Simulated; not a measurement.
# SnSc, r2SCAN: a self-consistent calculation at fixed positions

Program: an electronic-structure code (development build), plane waves with its own PAW datasets. The system is an isolated atom, molecule or cluster in a periodic box.

## Input

Lengths are in Å, energies in eV and positions fractional. Keys for the starting density, mixing and convergence are left out.

```yaml
crystal:
  lattice:
    - [12.248653, 0.0, 0.0]
    - [0.0, 14.541288, 0.0]
    - [0.0, 0.0, 10.978039]
  atoms:
    - { symbol: Sn, position: [0.682977, 0.698422, 0.699251] }
    - { symbol: Sc, position: [0.72395, 0.895941, 0.880208] }
kpoints:
  mp_grid: { grid: [1, 1, 1], shift: [0.0, 0.0, 0.0] }
magnetization:
  spin_polarized: false
scf:
  occupations: { method: methfessel_paxton, width: 0.061 }
  lower_state_search: "off"
hamiltonian:
  pseudopotentials: { kind: paw }
  xc: r2scan
basis:
  ecutwfc: 500
```

## Result

- Free energy: -8172.0128 eV per cell, -4086.0064 eV per atom (its zero depends on the PAW datasets)
- Energy extrapolated to zero smearing: -8172.0065 eV per cell
- Valence electrons: 25
- k-points at the start of the run: 1
- Spin: not polarised

Electrons near each atom are the smooth valence density's integral over a sphere (radii in Å: Sn 1.40, Sc 1.40). The spheres may overlap, only waves up to 11 Å⁻¹ are summed, and the values aren't ionic charges.

| Atom | Electrons |
|---|---|
| Sn 1 | 11.95 |
| Sc 2 | 9.22 |

Long-wave Fourier components of the smooth valence density, as its integral over the cell times exp(-iG·r), in electrons:

| h k l | d, Å | Re | Im |
|---|---|---|---|
| 0 1 0 | 14.541 | 3.89 | 19.5 |
| 1 0 0 | 12.249 | -7.23 | 22.6 |
| 0 0 1 | 10.978 | 3.20 | 19.8 |
| 1 1 0 | 9.368 | -17.1 | -2.13 |
| 1 -1 0 | 9.368 | 17.8 | 10.1 |
| 0 1 1 | 8.761 | -9.11 | 1.95 |
| 0 1 -1 | 8.761 | 22.8 | -0.92 |
| 1 0 1 | 8.175 | -17.3 | -2.76 |
| 1 0 -1 | 8.175 | 18.2 | 9.43 |
| 0 2 0 | 7.271 | -7.79 | 1.67 |
| 1 1 1 | 7.126 | 1.50 | -6.35 |
| 1 1 -1 | 7.126 | -5.76 | 20.8 |
| 1 -1 1 | 7.126 | -7.51 | 20.6 |
| 1 -1 -1 | 7.126 | 6.31 | -9.29 |

This state isn't known to be the ground state.
